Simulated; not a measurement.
# Br6SnRb2, a composed functional: a self-consistent calculation at fixed positions

Program: an electronic-structure code (development build), plane waves with its own PAW datasets. The cell is a known structure type with other elements put in, at an estimated volume, with no exact symmetry. It was generated, and needn't be a real material.

## Input

Lengths are in Å, energies in eV and positions fractional. Keys for the starting density, mixing and convergence are left out.

```yaml
crystal:
  lattice:
    - [0.12797418, 5.21915145, 5.10653608]
    - [5.35817611, 0.0472259, 5.18728535]
    - [5.18577784, 5.12750145, 0.21962418]
  atoms:
    - { symbol: Br, position: [0.744243, 0.224025, 0.266175] }
    - { symbol: Br, position: [0.319088, 0.712638, 0.228926] }
    - { symbol: Br, position: [0.232599, 0.729242, 0.752083] }
    - { symbol: Br, position: [0.77349, 0.242276, 0.695248] }
    - { symbol: Br, position: [0.231519, 0.204996, 0.804781] }
    - { symbol: Br, position: [0.735295, 0.779823, 0.248152] }
    - { symbol: Sn, position: [0.510761, 0.509275, 0.471145] }
    - { symbol: Rb, position: [0.301201, 0.25063, 0.266906] }
    - { symbol: Rb, position: [0.754617, 0.781154, 0.720149] }
kpoints:
  mp_grid: { grid: [3, 3, 3], shift: [0.0, 0.0, 0.5] }
magnetization:
  spin_polarized: false
scf:
  occupations: { method: fermi_dirac, width: 0.1033 }
hamiltonian:
  pseudopotentials: { kind: paw }
  xc:
    exchange: { pbe: { weight: 1.0, kappa: 0.864, mu: 0.254 } }
    correlation: { pbe: 1.0 }
basis:
  ecutwfc: 420
```

## Result

- Free energy: -29453.4359 eV per cell, -3272.6040 eV per atom (its zero depends on the PAW datasets)
- Energy extrapolated to zero smearing: -29453.4357 eV per cell
- Valence electrons: 74
- k-points at the start of the run: 14
- Spin: not polarised

Electrons near each atom are the smooth valence density's integral over a sphere (radii in Å: Br 1.40, Sn 1.40, Rb 1.40). The spheres may overlap, only waves up to 11 Å⁻¹ are summed, and the values aren't ionic charges.

| Atom | Electrons |
|---|---|
| Br 1 | 6.17 |
| Br 2 | 6.32 |
| Br 3 | 6.12 |
| Br 4 | 6.14 |
| Br 5 | 6.08 |
| Br 6 | 6.16 |
| Sn 7 | 12.47 |
| Rb 8 | 7.47 |
| Rb 9 | 7.47 |

Long-wave Fourier components of the smooth valence density, as its integral over the cell times exp(-iG·r), in electrons:

| h k l | d, Å | Re | Im |
|---|---|---|---|
| 1 1 1 | 6.076 | -10.8 | -1.62 |
| 0 1 0 | 5.999 | -8.57 | 0.37 |
| 1 0 0 | 5.876 | -14.6 | 1.63 |
| 0 0 1 | 5.735 | -13.1 | -2.61 |
| 0 1 1 | 5.201 | 7.52 | 3.85 |
| 1 0 1 | 5.148 | 9.26 | 3.00 |
| 1 1 0 | 5.029 | 8.59 | 1.34 |
| 1 2 1 | 3.727 | 11.6 | -4.41 |
| 1 -1 0 | 3.677 | 12.2 | 3.35 |
| 2 1 1 | 3.648 | 10.7 | -1.41 |
| 1 1 2 | 3.641 | 11.3 | -4.27 |
| 0 1 -1 | 3.549 | 11.7 | -2.85 |
| 1 0 -1 | 3.514 | 10.4 | -11.0 |
| 0 2 1 | 3.176 | -7.35 | -0.83 |

This state isn't known to be the ground state.
